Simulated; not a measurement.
# Rb8Hg8F24, r2SCAN: a self-consistent calculation at fixed positions

Program: an electronic-structure code (development build), plane waves with its own PAW datasets. The cell is a slab in vacuum. It was generated, and needn't be a real material.

## Input

Lengths are in Å, energies in eV and positions fractional. Keys for the starting density, mixing and convergence are left out.

```yaml
crystal:
  lattice:
    - [6.584933, 0.0, 0.0]
    - [0.110335, 4.553178, 0.0]
    - [0.0, 0.0, 34.602886]
  atoms:
    - { symbol: Rb, position: [0.623342, 0.004347, 0.070191] }
    - { symbol: Rb, position: [0.121533, 0.010911, 0.163912] }
    - { symbol: Rb, position: [0.623723, 0.013457, 0.254516] }
    - { symbol: Rb, position: [0.114782, 0.026193, 0.348921] }
    - { symbol: Rb, position: [0.620577, 0.025885, 0.441019] }
    - { symbol: Rb, position: [0.117835, 0.031873, 0.533027] }
    - { symbol: Rb, position: [0.618226, 0.043474, 0.625992] }
    - { symbol: Rb, position: [0.110344, 0.048165, 0.718362] }
    - { symbol: Hg, position: [0.126694, 0.510465, 0.069825] }
    - { symbol: Hg, position: [0.623306, 0.520615, 0.161413] }
    - { symbol: Hg, position: [0.126618, 0.514062, 0.25482] }
    - { symbol: Hg, position: [0.609619, 0.518932, 0.347904] }
    - { symbol: Hg, position: [0.117737, 0.517028, 0.441981] }
    - { symbol: Hg, position: [0.619042, 0.533259, 0.533471] }
    - { symbol: Hg, position: [0.11099, 0.534972, 0.625444] }
    - { symbol: Hg, position: [0.609175, 0.537512, 0.719731] }
    - { symbol: F, position: [0.123013, 0.022181, 0.069505] }
    - { symbol: F, position: [0.632037, 0.996329, 0.161755] }
    - { symbol: F, position: [0.118476, 0.014078, 0.254231] }
    - { symbol: F, position: [0.622106, 0.01735, 0.348828] }
    - { symbol: F, position: [0.114409, 0.026879, 0.439289] }
    - { symbol: F, position: [0.621876, 0.03373, 0.534264] }
    - { symbol: F, position: [0.111187, 0.046151, 0.626129] }
    - { symbol: F, position: [0.611612, 0.047402, 0.719293] }
    - { symbol: F, position: [0.369841, 0.508446, 0.023866] }
    - { symbol: F, position: [0.868407, 0.503461, 0.114983] }
    - { symbol: F, position: [0.376, 0.497368, 0.208536] }
    - { symbol: F, position: [0.864727, 0.513485, 0.301152] }
    - { symbol: F, position: [0.366131, 0.508393, 0.395216] }
    - { symbol: F, position: [0.868678, 0.523018, 0.487547] }
    - { symbol: F, position: [0.362816, 0.531851, 0.580091] }
    - { symbol: F, position: [0.857713, 0.551822, 0.672695] }
    - { symbol: F, position: [0.877485, 0.502578, 0.023463] }
    - { symbol: F, position: [0.376726, 0.496991, 0.11563] }
    - { symbol: F, position: [0.866934, 0.503804, 0.210029] }
    - { symbol: F, position: [0.375557, 0.524244, 0.30022] }
    - { symbol: F, position: [0.860501, 0.513309, 0.39428] }
    - { symbol: F, position: [0.373187, 0.524055, 0.487176] }
    - { symbol: F, position: [0.875322, 0.536886, 0.579699] }
    - { symbol: F, position: [0.357873, 0.543456, 0.673197] }
kpoints:
  mp_grid: { grid: [3, 4, 1], shift: [0.0, 0.0, 0.0] }
magnetization:
  spin_polarized: false
scf:
  occupations: { method: fermi_dirac }
  lower_state_search: "off"
hamiltonian:
  pseudopotentials: { kind: paw }
  xc: r2scan
basis:
  ecutwfc: 500
```

## Result

- Free energy: -156293.0294 eV per cell, -3907.3257 eV per atom (its zero depends on the PAW datasets)
- Energy extrapolated to zero smearing: -156292.9245 eV per cell
- Valence electrons: 400
- k-points at the start of the run: 7
- Spin: not polarised

Electrons near each atom are the smooth valence density's integral over a sphere (radii in Å: Rb 1.40, Hg 1.40, F 0.96). The spheres may overlap, only waves up to 11 Å⁻¹ are summed, and the values aren't ionic charges.

| Atom | Electrons |
|---|---|
| Rb 1 | 7.43 |
| Rb 2 | 7.43 |
| Rb 3 | 7.43 |
| Rb 4 | 7.43 |
| Rb 5 | 7.43 |
| Rb 6 | 7.43 |
| Rb 7 | 7.43 |
| Rb 8 | 7.42 |
| Hg 9 | 18.29 |
| Hg 10 | 18.38 |
| Hg 11 | 18.36 |
| Hg 12 | 18.37 |
| Hg 13 | 18.37 |
| Hg 14 | 18.37 |
| Hg 15 | 18.41 |
| Hg 16 | 18.45 |
| F 17 | 6.65 |
| F 18 | 6.69 |
| F 19 | 6.69 |
| F 20 | 6.69 |
| F 21 | 6.69 |
| F 22 | 6.69 |
| F 23 | 6.69 |
| F 24 | 6.65 |
| F 25 | 6.58 |
| F 26 | 6.67 |
| F 27 | 6.68 |
| F 28 | 6.68 |
| F 29 | 6.68 |
| F 30 | 6.69 |
| F 31 | 6.68 |
| F 32 | 6.68 |
| F 33 | 6.57 |
| F 34 | 6.68 |
| F 35 | 6.68 |
| F 36 | 6.69 |
| F 37 | 6.68 |
| F 38 | 6.69 |
| F 39 | 6.69 |
| F 40 | 6.68 |

Long-wave Fourier components of the smooth valence density, as its integral over the cell times exp(-iG·r), in electrons:

| h k l | d, Å | Re | Im |
|---|---|---|---|
| 0 0 1 | 34.603 | -91.3 | -84.4 |
| 0 0 2 | 17.301 | -6.14 | -86.5 |
| 0 0 3 | 11.534 | 22.5 | -29.9 |
| 0 0 4 | 8.651 | -3.60 | 0.59 |
| 0 0 5 | 6.921 | -24.2 | -15.6 |
| 1 0 0 | 6.583 | -1.08 | 0.41 |
| 1 0 1 | 6.467 | -1.71 | -12.5 |
| 1 0 -1 | 6.467 | 11.4 | 0.43 |
| 1 0 2 | 6.153 | 13.6 | -18.3 |
| 1 0 -2 | 6.153 | 19.1 | -8.46 |
| 0 0 6 | 5.767 | -11.4 | -30.3 |
| 1 0 3 | 5.717 | 15.1 | -4.23 |
| 1 0 -3 | 5.717 | 6.09 | -19.5 |
| 1 0 4 | 5.239 | -5.51 | -2.36 |

This state isn't known to be the ground state.
